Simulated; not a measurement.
# ITi2N, PBEsol: a self-consistent calculation at fixed positions

Program: an electronic-structure code (development build), plane waves with its own PAW datasets. The cell is a known structure type with other elements put in, at an estimated volume. It was generated, and needn't be a real material.

## Input

Lengths are in Å, energies in eV and positions fractional. Keys for the starting density, mixing and convergence are left out.

```yaml
crystal:
  lattice:
    - [3.533688, 0.0, 0.0]
    - [-1.766844, 3.060268, 0.0]
    - [0.0, -2.040176, 6.780792]
  atoms:
    - { symbol: I, position: [0.0, 0.0, 0.0] }
    - { symbol: Ti, position: [0.22397, 0.44794, 0.67191] }
    - { symbol: Ti, position: [0.77603, 0.55206, 0.32809] }
    - { symbol: "N", position: [0.5, 0.0, 0.5] }
kpoints:
  mp_grid: { grid: [6, 6, 3], shift: [0.0, 0.5, 0.5] }
magnetization:
  spin_polarized: false
scf:
  occupations: { method: fermi_dirac }
  lower_state_search: "off"
hamiltonian:
  pseudopotentials: { kind: paw }
  xc: pbesol
basis:
  ecutwfc: 420
```

## Result

- Free energy: -12760.8777 eV per cell, -3190.2194 eV per atom (its zero depends on the PAW datasets)
- Energy extrapolated to zero smearing: -12760.8126 eV per cell
- Valence electrons: 46
- k-points at the start of the run: 33
- Spin: not polarised

Electrons near each atom are the smooth valence density's integral over a sphere (radii in Å: I 1.40, Ti 1.40, N 1.02). The spheres may overlap, only waves up to 11 Å⁻¹ are summed, and the values aren't ionic charges.

| Atom | Electrons |
|---|---|
| I 1 | 15.18 |
| Ti 2 | 10.70 |
| Ti 3 | 10.70 |
| N 4 | 4.63 |

Long-wave Fourier components of the smooth valence density, as its integral over the cell times exp(-iG·r), in electrons:

| h k l | d, Å | Re | Im |
|---|---|---|---|
| 0 0 1 | 6.781 | 0.35 | 0.00 |
| 0 0 2 | 3.390 | 6.11 | 0.00 |
| 0 1 -1 | 3.026 | 9.11 | 0.00 |
| 1 0 0 | 3.026 | 9.11 | 0.00 |
| 1 -1 0 | 3.026 | 9.11 | 0.00 |
| 0 1 0 | 2.930 | -0.31 | 0.00 |
| 1 0 -1 | 2.930 | -0.31 | 0.00 |
| 1 -1 1 | 2.930 | -0.31 | 0.00 |
| 0 1 -2 | 2.622 | 22.1 | 0.00 |
| 1 0 1 | 2.622 | 22.1 | 0.00 |
| 1 -1 -1 | 2.622 | 22.1 | 0.00 |
| 0 1 1 | 2.446 | 14.4 | 0.00 |
| 1 0 -2 | 2.446 | 14.4 | 0.00 |
| 1 -1 2 | 2.446 | 14.4 | 0.00 |

This state isn't known to be the ground state.
